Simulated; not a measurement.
# GeGaHf2S2, PBE: a self-consistent calculation at fixed positions

Program: an electronic-structure code (development build), plane waves with its own PAW datasets. The cell is a crystal's, with a point defect. It was generated, and needn't be a real material.

## Input

Lengths are in Å, energies in eV and positions fractional. Keys for the starting density, mixing and convergence are left out.

```yaml
crystal:
  lattice:
    - [3.503965, 0.036611, -0.144284]
    - [0.036611, 3.631148, -0.098725]
    - [-0.319744, -0.218781, 8.27258]
  atoms:
    - { symbol: Ge, position: [0.019681, 0.001927, 0.005862] }
    - { symbol: Ga, position: [0.50969, 0.513325, 0.988333] }
    - { symbol: Hf, position: [0.061446, 0.479748, 0.270369] }
    - { symbol: Hf, position: [0.541587, 0.965144, 0.734001] }
    - { symbol: S, position: [0.979449, 0.513459, 0.614739] }
    - { symbol: S, position: [0.456985, 0.009317, 0.376534] }
kpoints:
  mp_grid: { grid: [5, 5, 3], shift: [0.5, 0.0, 0.0] }
magnetization:
  spin_polarized: false
scf:
  occupations: { method: fermi_dirac }
  lower_state_search: "off"
hamiltonian:
  pseudopotentials: { kind: paw }
  xc: pbe
basis:
  ecutwfc: 420
```

## Result

- Free energy: -41330.0002 eV per cell, -6888.3334 eV per atom (its zero depends on the PAW datasets)
- Energy extrapolated to zero smearing: -41329.9734 eV per cell
- Valence electrons: 91
- k-points at the start of the run: 38
- Spin: not polarised

Electrons near each atom are the smooth valence density's integral over a sphere (radii in Å: Ge 1.40, Ga 1.40, Hf 1.40, S 1.32). The spheres may overlap, only waves up to 11 Å⁻¹ are summed, and the values aren't ionic charges.

| Atom | Electrons |
|---|---|
| Ge 1 | 13.35 |
| Ga 2 | 12.48 |
| Hf 3 | 24.07 |
| Hf 4 | 24.02 |
| S 5 | 5.47 |
| S 6 | 5.57 |

Long-wave Fourier components of the smooth valence density, as its integral over the cell times exp(-iG·r), in electrons:

| h k l | d, Å | Re | Im |
|---|---|---|---|
| 0 0 1 | 8.244 | 12.0 | 0.28 |
| 0 0 2 | 4.122 | -17.8 | 1.85 |
| 0 1 0 | 3.627 | 0.40 | 2.56 |
| 1 0 0 | 3.495 | -0.09 | -3.42 |
| 0 1 -1 | 3.386 | 8.18 | -30.6 |
| 1 0 -1 | 3.313 | 12.7 | 31.7 |
| 0 1 1 | 3.257 | -5.34 | 31.0 |
| 1 0 1 | 3.131 | -12.2 | -30.7 |
| 0 1 -2 | 2.796 | -1.00 | 3.75 |
| 1 0 -2 | 2.776 | -1.56 | 0.73 |
| 0 0 3 | 2.748 | 31.1 | 0.67 |
| 0 1 2 | 2.655 | 1.89 | -5.60 |
| 1 0 2 | 2.568 | 4.49 | 2.15 |
| 1 1 0 | 2.539 | -17.0 | 1.72 |

This state isn't known to be the ground state.
